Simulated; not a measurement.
# Cu2GeZnSe4S, LDA: a self-consistent calculation at fixed positions

Program: an electronic-structure code (development build), plane waves with its own PAW datasets. The cell is a crystal's, with a point defect. It was generated, and needn't be a real material.

## Input

Lengths are in Å, energies in eV and positions fractional. Keys for the starting density, mixing and convergence are left out.

```yaml
crystal:
  lattice:
    - [0.055485, 5.915816, 0.016463]
    - [5.805422, 0.055485, -0.124131]
    - [3.052646, 2.969445, -5.74383]
  atoms:
    - { symbol: Cu, position: [0.235475, 0.758814, 0.513069] }
    - { symbol: Cu, position: [0.770319, 0.271174, 0.490916] }
    - { symbol: Ge, position: [0.472586, 0.5253, 0.979557] }
    - { symbol: Zn, position: [0.99073, 0.028766, 0.990132] }
    - { symbol: Se, position: [0.402172, 0.375852, 0.743161] }
    - { symbol: Se, position: [0.641829, 0.143477, 0.209821] }
    - { symbol: Se, position: [0.884165, 0.811846, 0.713229] }
    - { symbol: Se, position: [0.127507, 0.584522, 0.250863] }
    - { symbol: S, position: [0.559406, 0.049814, 0.982586] }
kpoints:
  mp_grid: { grid: [4, 4, 3], shift: [0.5, 0.0, 0.0] }
magnetization:
  spin_polarized: false
scf:
  occupations: { method: fermi_dirac }
  lower_state_search: "off"
hamiltonian:
  pseudopotentials: { kind: paw }
  xc: lda
basis:
  ecutwfc: 420
```

## Result

- Free energy: -42973.2095 eV per cell, -4774.8011 eV per atom (its zero depends on the PAW datasets)
- Energy extrapolated to zero smearing: -42973.1683 eV per cell
- Valence electrons: 134
- k-points at the start of the run: 24
- Spin: not polarised

Electrons near each atom are the smooth valence density's integral over a sphere (radii in Å: Cu 1.40, Ge 1.40, Zn 1.40, Se 1.40, S 1.32). The spheres may overlap, only waves up to 11 Å⁻¹ are summed, and the values aren't ionic charges.

| Atom | Electrons |
|---|---|
| Cu 1 | 18.69 |
| Cu 2 | 18.51 |
| Ge 3 | 13.10 |
| Zn 4 | 11.20 |
| Se 5 | 15.17 |
| Se 6 | 15.26 |
| Se 7 | 15.27 |
| Se 8 | 15.10 |
| S 9 | 5.50 |

Long-wave Fourier components of the smooth valence density, as its integral over the cell times exp(-iG·r), in electrons:

| h k l | d, Å | Re | Im |
|---|---|---|---|
| 0 0 1 | 5.686 | -7.78 | 3.26 |
| 1 0 0 | 5.261 | -1.78 | 2.22 |
| 0 1 1 | 5.259 | -3.12 | -7.99 |
| 1 0 1 | 5.234 | -11.6 | -2.52 |
| 0 1 0 | 5.080 | -6.61 | -1.87 |
| 1 1 1 | 4.182 | -13.1 | 5.31 |
| 1 -1 0 | 4.103 | -17.3 | -0.79 |
| 1 1 2 | 3.412 | 59.6 | -42.5 |
| 1 -1 -1 | 3.383 | 30.2 | -36.1 |
| 1 1 0 | 3.327 | 44.4 | 42.3 |
| 1 -1 1 | 3.273 | 48.6 | 53.4 |
| 0 1 2 | 3.237 | 12.3 | -6.32 |
| 1 0 -1 | 3.201 | -11.9 | 3.66 |
| 1 0 2 | 3.183 | 2.80 | -1.32 |

This state isn't known to be the ground state.
